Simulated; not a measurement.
# LuRu2B2, a composed functional: a self-consistent calculation at fixed positions

Program: an electronic-structure code (development build), plane waves with its own PAW datasets. The cell is a known structure type with other elements put in, at an estimated volume. It was generated, and needn't be a real material.

## Input

Lengths are in Å, energies in eV and positions fractional. Keys for the starting density, mixing and convergence are left out.

```yaml
crystal:
  lattice:
    - [0.0, 3.834017, 0.0]
    - [3.834017, 0.0, 0.0]
    - [1.917009, 1.917009, -4.367216]
  atoms:
    - { symbol: Lu, position: [0.0, 0.0, 0.0] }
    - { symbol: Ru, position: [0.75, 0.25, 0.5] }
    - { symbol: Ru, position: [0.25, 0.75, 0.5] }
    - { symbol: B, position: [0.278, 0.278, 0.444] }
    - { symbol: B, position: [0.722, 0.722, 0.556] }
kpoints:
  mp_grid: { grid: [5, 5, 4], shift: [0.0, 0.0, 0.0] }
magnetization:
  spin_polarized: false
scf:
  occupations: { method: fermi_dirac }
  lower_state_search: "off"
hamiltonian:
  pseudopotentials: { kind: paw }
  xc: { exchange: { b88: 0.14, rpw86: 0.86 }, correlation: pbe }
basis:
  ecutwfc: 420
```

## Result

- Free energy: -26948.5726 eV per cell, -5389.7145 eV per atom (its zero depends on the PAW datasets)
- Energy extrapolated to zero smearing: -26948.5493 eV per cell
- Valence electrons: 63
- k-points at the start of the run: 33
- Spin: not polarised

Electrons near each atom are the smooth valence density's integral over a sphere (radii in Å: Lu 1.40, Ru 1.40, B 1.15). The spheres may overlap, only waves up to 11 Å⁻¹ are summed, and the values aren't ionic charges.

| Atom | Electrons |
|---|---|
| Lu 1 | 23.08 |
| Ru 2 | 16.38 |
| Ru 3 | 16.38 |
| B 4 | 3.94 |
| B 5 | 3.94 |

Long-wave Fourier components of the smooth valence density, as the integral over the cell of the density times exp(-iG·r), in electrons:

| h k l | d, Å | Re | Im |
|---|---|---|---|
| 0 0 1 | 4.367 | -8.50 | 0.00 |
| 0 1 0 | 3.511 | 18.1 | 0.00 |
| 1 0 0 | 3.511 | 18.1 | 0.00 |
| 0 1 1 | 3.511 | 18.1 | 0.00 |
| 1 0 1 | 3.511 | 18.1 | 0.00 |
| 1 1 1 | 2.711 | 0.97 | 0.00 |
| 1 -1 0 | 2.711 | 0.97 | 0.00 |
| 0 1 -1 | 2.319 | 15.1 | 0.00 |
| 1 0 -1 | 2.319 | 15.1 | 0.00 |
| 0 1 2 | 2.319 | 15.1 | 0.00 |
| 1 0 2 | 2.319 | 15.1 | 0.00 |
| 1 1 0 | 2.303 | 27.1 | 0.00 |
| 1 1 2 | 2.303 | 27.1 | 0.00 |
| 1 -1 1 | 2.303 | 27.1 | 0.00 |

This state isn't known to be the ground state.
